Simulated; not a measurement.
# Br2Se2Ni3, PBE: a self-consistent calculation at fixed positions

Program: an electronic-structure code (development build), plane waves with its own PAW datasets. The cell is a known structure type with other elements put in, at an estimated volume. It was generated, and needn't be a real material.

## Input

Lengths are in Å, energies in eV and positions fractional. Keys for the starting density, mixing and convergence are left out.

```yaml
crystal:
  lattice:
    - [5.6259203, 0.0, 0.0]
    - [2.75494204, 4.90523233, 0.0]
    - [2.75494204, 1.61243427, 4.63263921]
  atoms:
    - { symbol: Br, position: [0.5, 0.5, 0.5] }
    - { symbol: Se, position: [0.215, 0.215, 0.215] }
    - { symbol: Se, position: [0.785, 0.785, 0.785] }
    - { symbol: Br, position: [0.0, 0.0, 0.0] }
    - { symbol: Ni, position: [0.0, 0.5, 0.5] }
    - { symbol: Ni, position: [0.5, 0.0, 0.5] }
    - { symbol: Ni, position: [0.5, 0.5, 0.0] }
kpoints:
  mp_grid: { grid: [4, 4, 4], shift: [0.5, 0.5, 0.5] }
magnetization:
  spin_polarized: false
scf:
  occupations: { method: fermi_dirac }
hamiltonian:
  pseudopotentials: { kind: paw }
  xc: pbe
total_charge: 1
basis:
  ecutwfc: 420
```

## Result

- Free energy: -34033.0009 eV per cell, -4861.8573 eV per atom (its zero depends on the PAW datasets)
- Energy extrapolated to zero smearing: -34032.8541 eV per cell
- Valence electrons: 99
- k-points at the start of the run: 10
- Spin: not polarised

Electrons near each atom are the smooth valence density's integral over a sphere (radii in Å: Br 1.40, Se 1.40, Ni 1.38). The spheres may overlap, only waves up to 11 Å⁻¹ are summed, and the values aren't ionic charges.

| Atom | Electrons |
|---|---|
| Br 1 | 5.86 |
| Se 2 | 14.94 |
| Se 3 | 14.94 |
| Br 4 | 5.86 |
| Ni 5 | 17.38 |
| Ni 6 | 17.38 |
| Ni 7 | 17.38 |

Long-wave Fourier components of the smooth valence density, as its integral over the cell times exp(-iG·r), in electrons:

| h k l | d, Å | Re | Im |
|---|---|---|---|
| 0 0 1 | 4.633 | -9.94 | 0.00 |
| 0 1 0 | 4.633 | -9.94 | 0.00 |
| 1 0 0 | 4.633 | -9.94 | 0.00 |
| 1 1 1 | 4.570 | 30.8 | 0.00 |
| 1 0 1 | 3.998 | -29.6 | 0.00 |
| 1 1 0 | 3.998 | -29.6 | 0.00 |
| 0 1 1 | 3.998 | -29.6 | 0.00 |
| 0 1 -1 | 2.842 | 12.7 | 0.00 |
| 1 0 -1 | 2.842 | 12.7 | 0.00 |
| 1 -1 0 | 2.842 | 12.7 | 0.00 |
| 1 1 2 | 2.813 | 5.08 | 0.00 |
| 2 1 1 | 2.813 | 5.08 | 0.00 |
| 1 2 1 | 2.813 | 5.08 | 0.00 |
| 1 1 -1 | 2.422 | 40.2 | 0.00 |

This state isn't known to be the ground state.
